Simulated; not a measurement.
# Ce4Pd4Ga4, r2SCAN: a self-consistent calculation at fixed positions

Program: an electronic-structure code (development build), plane waves with its own PAW datasets. The cell is a known structure type with other elements put in, at an estimated volume. It was generated, and needn't be a real material.

## Input

Lengths are in Å, energies in eV and positions fractional. Keys for the starting density, mixing and convergence are left out.

```yaml
crystal:
  lattice:
    - [7.038682, 0.0, 0.0]
    - [0.0, 4.495885, 0.0]
    - [0.0, 0.0, 7.788847]
  atoms:
    - { symbol: Ce, position: [0.975, 0.25, 0.697] }
    - { symbol: Ce, position: [0.525, 0.75, 0.197] }
    - { symbol: Ce, position: [0.475, 0.25, 0.803] }
    - { symbol: Ce, position: [0.025, 0.75, 0.303] }
    - { symbol: Pd, position: [0.215, 0.25, 0.107] }
    - { symbol: Pd, position: [0.285, 0.75, 0.607] }
    - { symbol: Pd, position: [0.715, 0.25, 0.393] }
    - { symbol: Pd, position: [0.785, 0.75, 0.893] }
    - { symbol: Ga, position: [0.327, 0.25, 0.415] }
    - { symbol: Ga, position: [0.173, 0.75, 0.915] }
    - { symbol: Ga, position: [0.827, 0.25, 0.085] }
    - { symbol: Ga, position: [0.673, 0.75, 0.585] }
kpoints:
  mp_grid: { grid: [3, 4, 3], shift: [0.5, 0.0, 0.0] }
magnetization:
  spin_polarized: false
scf:
  occupations: { method: fermi_dirac }
  lower_state_search: standard
hamiltonian:
  pseudopotentials: { kind: paw }
  xc: r2scan
basis:
  ecutwfc: 500
```

## Result

- Free energy: -69472.5194 eV per cell, -5789.3766 eV per atom (its zero depends on the PAW datasets)
- Energy extrapolated to zero smearing: -69472.1479 eV per cell
- Valence electrons: 172
- k-points at the start of the run: 12
- Spin: not polarised

Electrons near each atom are the smooth valence density's integral over a sphere (radii in Å: Ce 1.40, Pd 1.40, Ga 1.40). The spheres may overlap, only waves up to 11 Å⁻¹ are summed, and the values aren't ionic charges.

| Atom | Electrons |
|---|---|
| Ce 1 | 9.36 |
| Ce 2 | 9.36 |
| Ce 3 | 9.36 |
| Ce 4 | 9.36 |
| Pd 5 | 17.46 |
| Pd 6 | 17.46 |
| Pd 7 | 17.46 |
| Pd 8 | 17.46 |
| Ga 9 | 12.16 |
| Ga 10 | 12.16 |
| Ga 11 | 12.16 |
| Ga 12 | 12.16 |

Long-wave Fourier components of the smooth valence density, as its integral over the cell times exp(-iG·r), in electrons:

| h k l | d, Å | Re | Im |
|---|---|---|---|
| 1 0 1 | 5.222 | 17.9 | 0.00 |
| 1 0 -1 | 5.222 | 17.9 | 0.00 |
| 0 0 2 | 3.894 | 11.7 | 0.00 |
| 0 1 1 | 3.894 | -30.9 | 0.00 |
| 0 1 -1 | 3.894 | 30.9 | 0.00 |
| 2 0 0 | 3.519 | -47.9 | 0.00 |
| 1 0 2 | 3.408 | -16.4 | 0.00 |
| 1 0 -2 | 3.408 | 16.4 | 0.00 |
| 1 1 1 | 3.407 | -10.5 | 0.00 |
| 1 1 -1 | 3.407 | -10.5 | 0.00 |
| 1 -1 1 | 3.407 | 10.5 | 0.00 |
| 1 -1 -1 | 3.407 | 10.5 | 0.00 |
| 2 0 1 | 3.207 | -3.09 | 0.00 |
| 2 0 -1 | 3.207 | 3.09 | 0.00 |

This state isn't known to be the ground state.
